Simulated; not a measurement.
# Se4In2Hg, PBEsol: a self-consistent calculation at fixed positions

Program: an electronic-structure code (development build), plane waves with its own PAW datasets. The cell is a crystal's, with a point defect. It was generated, and needn't be a real material.

## Input

Lengths are in Å, energies in eV and positions fractional. Keys for the starting density, mixing and convergence are left out.

```yaml
crystal:
  lattice:
    - [0.060256, 5.955853, 0.169177]
    - [5.744344, 0.060256, -0.099034]
    - [3.00367, 2.834886, -5.686519]
  atoms:
    - { symbol: Se, position: [0.301768, 0.416892, 0.750418] }
    - { symbol: In, position: [0.534045, 0.115594, 0.292696] }
    - { symbol: Se, position: [0.871968, 0.843634, 0.751184] }
    - { symbol: Se, position: [0.11045, 0.586525, 0.295813] }
    - { symbol: Hg, position: [0.017155, 0.993669, 0.984051] }
    - { symbol: Se, position: [0.772873, 0.23948, 0.539079] }
    - { symbol: In, position: [0.493527, 0.471312, 0.010436] }
kpoints:
  mp_grid: { grid: [4, 4, 3], shift: [0.0, 0.0, 0.0] }
magnetization:
  spin_polarized: false
scf:
  occupations: { method: fermi_dirac }
  lower_state_search: "off"
hamiltonian:
  pseudopotentials: { kind: paw }
  xc: pbesol
basis:
  ecutwfc: 420
```

## Result

- Free energy: -46412.8237 eV per cell, -6630.4034 eV per atom (its zero depends on the PAW datasets)
- Energy extrapolated to zero smearing: -46412.7710 eV per cell
- Valence electrons: 110
- k-points at the start of the run: 26
- Spin: not polarised

Electrons near each atom are the smooth valence density's integral over a sphere (radii in Å: Se 1.40, In 1.40, Hg 1.40). The spheres may overlap, only waves up to 11 Å⁻¹ are summed, and the values aren't ionic charges.

| Atom | Electrons |
|---|---|
| Se 1 | 14.97 |
| In 2 | 11.62 |
| Se 3 | 15.10 |
| Se 4 | 15.04 |
| Hg 5 | 18.71 |
| Se 6 | 15.06 |
| In 7 | 11.86 |

Long-wave Fourier components of the smooth valence density, as the integral over the cell of the density times exp(-iG·r), in electrons:

| h k l | d, Å | Re | Im |
|---|---|---|---|
| 0 0 1 | 5.712 | 7.59 | 8.72 |
| 1 0 0 | 5.408 | 13.8 | 1.60 |
| 0 1 1 | 5.205 | 5.58 | 13.9 |
| 1 0 1 | 5.152 | -2.24 | -5.76 |
| 0 1 0 | 5.057 | -1.04 | -10.1 |
| 1 1 1 | 4.177 | 9.05 | 4.80 |
| 1 -1 0 | 4.085 | 13.3 | 2.61 |
| 1 -1 -1 | 3.432 | 46.7 | -41.5 |
| 1 1 0 | 3.397 | 19.9 | 40.8 |
| 1 1 2 | 3.347 | 33.8 | -45.8 |
| 1 0 -1 | 3.297 | 8.58 | -16.8 |
| 0 1 2 | 3.227 | 6.13 | -13.7 |
| 1 -1 1 | 3.223 | 28.7 | 30.3 |
| 1 0 2 | 3.124 | 9.85 | 18.8 |

This state isn't known to be the ground state.
